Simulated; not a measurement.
# P2I4, a composed functional: a self-consistent calculation at fixed positions

Program: an electronic-structure code (development build), plane waves with its own PAW datasets. The cell matches entry 2004493 of the Crystallography Open Database, at 1.033 times its volume per atom.

## Input

Lengths are in Å, energies in eV and positions fractional. Keys for the starting density, mixing and convergence are left out.

```yaml
crystal:
  lattice:
    - [4.509476, 0.0, 0.0]
    - [1.018054, 7.047388, 0.0]
    - [2.065514, 0.907657, 7.074792]
  atoms:
    - { symbol: P, position: [0.607, 0.1395, 0.9628] }
    - { symbol: P, position: [0.393, 0.8605, 0.0372] }
    - { symbol: I, position: [0.44239, 0.22834, 0.66245] }
    - { symbol: I, position: [0.55761, 0.77166, 0.33755] }
    - { symbol: I, position: [0.18239, 0.3085, 0.19424] }
    - { symbol: I, position: [0.81761, 0.6915, 0.80576] }
kpoints:
  mp_grid: { grid: [4, 3, 3], shift: [0.5, 0.0, 0.5] }
magnetization:
  spin_polarized: false
scf:
  occupations: { method: fermi_dirac, width: 0.0465 }
  lower_state_search: "off"
hamiltonian:
  pseudopotentials: { kind: paw }
  xc: { exchange: r2scan, correlation: pbe }
basis:
  ecutwfc: 500
```

## Result

- Free energy: -31629.1160 eV per cell, -5271.5193 eV per atom (its zero depends on the PAW datasets)
- Energy extrapolated to zero smearing: -31629.1160 eV per cell
- Valence electrons: 78
- k-points at the start of the run: 18
- Spin: not polarised

Electrons near each atom are the smooth valence density's integral over a sphere (radii in Å: P 1.39, I 1.40). The spheres may overlap, only waves up to 11 Å⁻¹ are summed, and the values aren't ionic charges.

| Atom | Electrons |
|---|---|
| P 1 | 4.43 |
| P 2 | 4.43 |
| I 3 | 15.07 |
| I 4 | 15.07 |
| I 5 | 15.07 |
| I 6 | 15.07 |

Long-wave Fourier components of the smooth valence density, as its integral over the cell times exp(-iG·r), in electrons:

| h k l | d, Å | Re | Im |
|---|---|---|---|
| 0 0 1 | 7.075 | 2.45 | 0.00 |
| 0 1 0 | 6.990 | -1.59 | 0.00 |
| 0 1 1 | 5.323 | -0.87 | 0.00 |
| 0 1 -1 | 4.683 | -1.70 | 0.00 |
| 1 0 0 | 4.308 | -17.9 | 0.00 |
| 1 0 1 | 4.199 | -3.02 | 0.00 |
| 1 1 1 | 3.918 | -23.1 | 0.00 |
| 1 1 0 | 3.850 | -35.6 | 0.00 |
| 0 0 2 | 3.537 | -23.9 | 0.00 |
| 1 -1 0 | 3.509 | 16.8 | 0.00 |
| 0 2 0 | 3.495 | -39.4 | 0.00 |
| 1 -1 1 | 3.348 | 32.0 | 0.00 |
| 0 1 2 | 3.332 | -24.2 | 0.00 |
| 1 0 -1 | 3.315 | 23.6 | 0.00 |

This state isn't known to be the ground state.
